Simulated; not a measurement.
# Rh2La2Ge2, r2SCAN: a self-consistent calculation at fixed positions

Program: an electronic-structure code (development build), plane waves with its own PAW datasets. The cell is a known structure type with other elements put in, then strained and with its atoms displaced. It was generated, and needn't be a real material.

## Input

Lengths are in Å, energies in eV and positions fractional. Keys for the starting density, mixing and convergence are left out.

```yaml
crystal:
  lattice:
    - [4.254763, 0.043273, -0.007416]
    - [0.043273, 4.319512, 0.089159]
    - [-0.012428, 0.149405, 7.149415]
  atoms:
    - { symbol: Rh, position: [0.023621, 0.98828, 0.995275] }
    - { symbol: Rh, position: [0.481455, 0.481945, 0.995843] }
    - { symbol: La, position: [0.00382, 0.476831, 0.326548] }
    - { symbol: La, position: [0.491111, 0.97693, 0.672047] }
    - { symbol: Ge, position: [0.001955, 0.496283, 0.820465] }
    - { symbol: Ge, position: [0.491507, 0.007554, 0.164375] }
kpoints:
  mp_grid: { grid: [4, 4, 3], shift: [0.0, 0.5, 0.5] }
magnetization:
  spin_polarized: false
scf:
  occupations: { method: gaussian, width: 0.1345 }
  lower_state_search: "off"
hamiltonian:
  pseudopotentials: { kind: paw }
  xc: r2scan
basis:
  ecutwfc: 500
```

## Result

- Free energy: -33970.7011 eV per cell, -5661.7835 eV per atom (its zero depends on the PAW datasets)
- Energy extrapolated to zero smearing: -33970.6803 eV per cell
- Valence electrons: 84
- k-points at the start of the run: 24
- Spin: not polarised

Electrons near each atom are the smooth valence density's integral over a sphere (radii in Å: Rh 1.40, La 1.40, Ge 1.40). The spheres may overlap, only waves up to 11 Å⁻¹ are summed, and the values aren't ionic charges.

| Atom | Electrons |
|---|---|
| Rh 1 | 16.54 |
| Rh 2 | 16.54 |
| La 3 | 8.23 |
| La 4 | 8.24 |
| Ge 5 | 13.35 |
| Ge 6 | 13.42 |

Long-wave Fourier components of the smooth valence density, as its integral over the cell times exp(-iG·r), in electrons:

| h k l | d, Å | Re | Im |
|---|---|---|---|
| 0 0 1 | 7.145 | 35.1 | 1.42 |
| 0 1 0 | 4.316 | 0.04 | -1.33 |
| 1 0 0 | 4.254 | -0.04 | -4.83 |
| 0 1 1 | 3.764 | -0.72 | -10.4 |
| 1 0 -1 | 3.662 | -0.78 | -13.0 |
| 1 0 1 | 3.649 | -1.04 | 6.13 |
| 0 1 -1 | 3.628 | 2.47 | 8.71 |
| 0 0 2 | 3.572 | 6.32 | 0.16 |
| 1 1 0 | 3.061 | -6.13 | 0.22 |
| 1 -1 0 | 2.999 | -5.91 | -1.99 |
| 1 1 1 | 2.841 | 15.0 | 2.23 |
| 0 1 2 | 2.810 | 2.19 | -21.0 |
| 1 -1 -1 | 2.798 | 15.3 | -3.04 |
| 1 1 -1 | 2.787 | 14.1 | 1.79 |

This state isn't known to be the ground state.
